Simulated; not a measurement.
# Be2Cr2, HSE06: a self-consistent calculation at fixed positions

Program: an electronic-structure code (development build), plane waves with its own PAW datasets. The cell is a known structure type with other elements put in, at an estimated volume. It was generated, and needn't be a real material.

## Input

Lengths are in Å, energies in eV and positions fractional. Keys for the starting density, mixing and convergence are left out.

```yaml
crystal:
  lattice:
    - [2.989445, 0.0, 0.0]
    - [-1.494723, 2.588937, 0.0]
    - [0.0, 0.0, 4.854616]
  atoms:
    - { symbol: Be, position: [0.33333, 0.66667, 0.0] }
    - { symbol: Be, position: [0.66666, 0.33333, 0.5] }
    - { symbol: Cr, position: [0.33333, 0.66667, 0.3775] }
    - { symbol: Cr, position: [0.66666, 0.33333, 0.8775] }
kpoints:
  mp_grid: { grid: [4, 4, 2], shift: [0, 0, 0] }
magnetization:
  spin_polarized: false
scf:
  occupations: { method: fermi_dirac, width: 0.0442 }
hamiltonian:
  pseudopotentials: { kind: paw }
  xc: hse06
basis:
  ecutwfc: 420
```

## Result

The hybrid ran on the mesh above. Its free energy and density were then corrected to a 7×7×4 mesh, by adding the change that a PBE run showed between the two meshes.

- Free energy: -6926.6035 eV per cell, -1731.6509 eV per atom (its zero depends on the PAW datasets)
- Valence electrons: 32
- k-points at the start of the run: 8
- Spin: not polarised

Electrons near each atom are the smooth valence density's integral over a sphere (radii in Å: Be 1.31, Cr 1.40). The spheres may overlap, only waves up to 11 Å⁻¹ are summed, and the values aren't ionic charges.

| Atom | Electrons |
|---|---|
| Be 1 | 4.59 |
| Be 2 | 4.59 |
| Cr 3 | 14.20 |
| Cr 4 | 14.20 |

Long-wave Fourier components of the smooth valence density, as its integral over the cell times exp(-iG·r), in electrons:

| h k l | d, Å | Re | Im |
|---|---|---|---|
| 0 1 0 | 2.589 | -8.89 | 0.00 |
| 1 -1 0 | 2.589 | -8.89 | 0.00 |
| 1 0 0 | 2.589 | -8.89 | 0.00 |
| 0 0 2 | 2.427 | 1.26 | 15.9 |
| 0 1 1 | 2.284 | 9.07 | -8.88 |
| 0 1 -1 | 2.284 | -9.07 | -8.88 |
| 1 0 1 | 2.284 | -9.07 | 8.88 |
| 1 0 -1 | 2.284 | 9.07 | 8.88 |
| 1 -1 1 | 2.284 | 9.07 | -8.88 |
| 1 -1 -1 | 2.284 | -9.07 | -8.88 |
| 0 1 2 | 1.771 | -0.23 | -5.74 |
| 0 1 -2 | 1.771 | -0.23 | 5.74 |
| 1 0 2 | 1.771 | -0.23 | -5.74 |
| 1 0 -2 | 1.771 | -0.23 | 5.74 |

This state isn't known to be the ground state.
